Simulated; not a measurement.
# Be4C2TiSbFe, PBE: a self-consistent calculation at fixed positions

Program: an electronic-structure code (development build), plane waves with its own PAW datasets. The cell is a stack of two films. It was generated, and needn't be a real material.

## Input

Lengths are in Å, energies in eV and positions fractional. Keys for the starting density, mixing and convergence are left out.

```yaml
crystal:
  lattice:
    - [3.696682, 0.002392, 0.020902]
    - [1.84627, -3.172241, -0.009224]
    - [0.051681, 0.056172, 8.928304]
  atoms:
    - { symbol: Be, position: [0.820792, 0.37825, 0.150357] }
    - { symbol: Be, position: [0.152566, 0.716137, 0.351796] }
    - { symbol: Be, position: [0.158664, 0.7158, 0.048948] }
    - { symbol: Be, position: [0.478091, 0.055303, 0.245861] }
    - { symbol: C, position: [0.4774, 0.057639, 0.100085] }
    - { symbol: C, position: [0.819413, 0.384425, 0.300222] }
    - { symbol: Ti, position: [0.893426, 0.049682, 0.7097] }
    - { symbol: Sb, position: [0.221522, 0.380706, 0.835965] }
    - { symbol: Fe, position: [0.552122, 0.728785, 0.582468] }
kpoints:
  mp_grid: { grid: [6, 6, 2], shift: [0.0, 0.0, 0.0] }
magnetization:
  spin_polarized: false
scf:
  occupations: { method: fermi_dirac }
  lower_state_search: "off"
hamiltonian:
  pseudopotentials: { kind: paw }
  xc: pbe
basis:
  ecutwfc: 420
```

## Result

- Free energy: -14324.2936 eV per cell, -1591.5882 eV per atom (its zero depends on the PAW datasets)
- Energy extrapolated to zero smearing: -14324.2023 eV per cell
- Valence electrons: 59
- k-points at the start of the run: 40
- Spin: not polarised

Electrons near each atom are the smooth valence density's integral over a sphere (radii in Å: Be 1.31, C 1.06, Ti 1.40, Sb 1.40, Fe 1.40). The spheres may overlap, only waves up to 11 Å⁻¹ are summed, and the values aren't ionic charges.

| Atom | Electrons |
|---|---|
| Be 1 | 3.43 |
| Be 2 | 1.75 |
| Be 3 | 2.10 |
| Be 4 | 3.52 |
| C 5 | 3.99 |
| C 6 | 3.91 |
| Ti 7 | 11.69 |
| Sb 8 | 13.65 |
| Fe 9 | 15.62 |

Long-wave Fourier components of the smooth valence density, as its integral over the cell times exp(-iG·r), in electrons:

| h k l | d, Å | Re | Im |
|---|---|---|---|
| 0 0 1 | 8.927 | -5.39 | 19.6 |
| 0 0 2 | 4.464 | -9.30 | -8.06 |
| 1 0 0 | 3.196 | -4.70 | 0.90 |
| 1 1 0 | 3.192 | -3.92 | -4.91 |
| 0 1 0 | 3.173 | -0.71 | 0.84 |
| 1 0 1 | 3.024 | 9.81 | -7.60 |
| 1 1 1 | 3.010 | -8.75 | 13.2 |
| 1 1 -1 | 3.003 | -2.09 | 12.5 |
| 0 1 -1 | 3.002 | -1.20 | -13.3 |
| 1 0 -1 | 2.994 | 3.62 | -11.7 |
| 0 1 1 | 2.978 | -1.96 | -11.8 |
| 0 0 3 | 2.976 | -2.69 | 5.61 |
| 1 0 2 | 2.619 | -0.29 | 9.74 |
| 0 1 -2 | 2.602 | -14.3 | 20.3 |

This state isn't known to be the ground state.
